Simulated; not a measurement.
# PdNd2CoO5Fe2Li2P2, PBE: a self-consistent calculation at fixed positions

Program: an electronic-structure code (development build), plane waves with its own PAW datasets. The cell is a stack of two films. It was generated, and needn't be a real material.

## Input

Lengths are in Å, energies in eV and positions fractional. Keys for the starting density, mixing and convergence are left out.

```yaml
crystal:
  lattice:
    - [3.717077, 0.000661, -0.038496]
    - [0.913359, 6.745313, -0.069388]
    - [-0.095579, -0.081209, 9.020711]
  atoms:
    - { symbol: Pd, position: [0.042377, 0.019676, 0.462781] }
    - { symbol: Nd, position: [0.311266, 0.486273, 0.319017] }
    - { symbol: Nd, position: [0.987233, 0.114784, 0.122424] }
    - { symbol: Co, position: [0.673687, 0.812408, 0.227522] }
    - { symbol: O, position: [0.139258, 0.799925, 0.21067] }
    - { symbol: O, position: [0.578155, 0.965029, 0.023748] }
    - { symbol: O, position: [0.473899, 0.147733, 0.275977] }
    - { symbol: O, position: [0.729123, 0.673643, 0.40185] }
    - { symbol: O, position: [0.797806, 0.482301, 0.177745] }
    - { symbol: Fe, position: [0.590394, 0.37631, 0.714991] }
    - { symbol: Fe, position: [0.069061, 0.52463, 0.910149] }
    - { symbol: Li, position: [0.08356, 0.65395, 0.590585] }
    - { symbol: Li, position: [0.600133, 0.986554, 0.641216] }
    - { symbol: P, position: [0.073391, 0.221762, 0.799818] }
    - { symbol: P, position: [0.585176, 0.675557, 0.823833] }
kpoints:
  mp_grid: { grid: [5, 3, 2], shift: [0.0, 0.5, 0.0] }
magnetization:
  spin_polarized: false
scf:
  occupations: { method: methfessel_paxton, width: 0.0181 }
  lower_state_search: "off"
hamiltonian:
  pseudopotentials: { kind: paw }
  xc: pbe
basis:
  ecutwfc: 420
```

## Result

- Free energy: -40478.6028 eV per cell, -2698.5735 eV per atom (its zero depends on the PAW datasets)
- Energy extrapolated to zero smearing: -40478.6027 eV per cell
- Valence electrons: 141
- k-points at the start of the run: 16
- Spin: not polarised

Electrons near each atom are the smooth valence density's integral over a sphere (radii in Å: Pd 1.40, Nd 1.40, Co 1.39, O 0.95, Fe 1.40, Li 1.40, P 1.39). The spheres may overlap, only waves up to 11 Å⁻¹ are summed, and the values aren't ionic charges.

| Atom | Electrons |
|---|---|
| Pd 1 | 17.05 |
| Nd 2 | 11.75 |
| Nd 3 | 11.79 |
| Co 4 | 17.63 |
| O 5 | 5.76 |
| O 6 | 5.58 |
| O 7 | 5.60 |
| O 8 | 5.65 |
| O 9 | 5.62 |
| Fe 10 | 15.89 |
| Fe 11 | 15.79 |
| Li 12 | 2.76 |
| Li 13 | 2.84 |
| P 14 | 4.72 |
| P 15 | 4.72 |

Long-wave Fourier components of the smooth valence density, as its integral over the cell times exp(-iG·r), in electrons:

| h k l | d, Å | Re | Im |
|---|---|---|---|
| 0 0 1 | 9.018 | 2.42 | -26.1 |
| 0 1 0 | 6.744 | -3.25 | 4.22 |
| 0 1 -1 | 5.448 | -28.5 | 22.5 |
| 0 1 1 | 5.355 | 9.07 | -21.1 |
| 0 0 2 | 4.509 | -23.5 | 5.45 |
| 0 1 -2 | 3.780 | 23.5 | 16.2 |
| 0 1 2 | 3.718 | 12.1 | -17.2 |
| 1 0 0 | 3.683 | 7.34 | 11.1 |
| 1 1 0 | 3.432 | -2.33 | 3.40 |
| 1 0 -1 | 3.432 | -0.54 | 4.75 |
| 1 0 1 | 3.388 | 6.84 | 0.21 |
| 0 2 0 | 3.372 | 22.0 | 1.79 |
| 1 1 -1 | 3.236 | -16.1 | -10.0 |
| 1 1 1 | 3.180 | -23.2 | 12.2 |

This state isn't known to be the ground state.
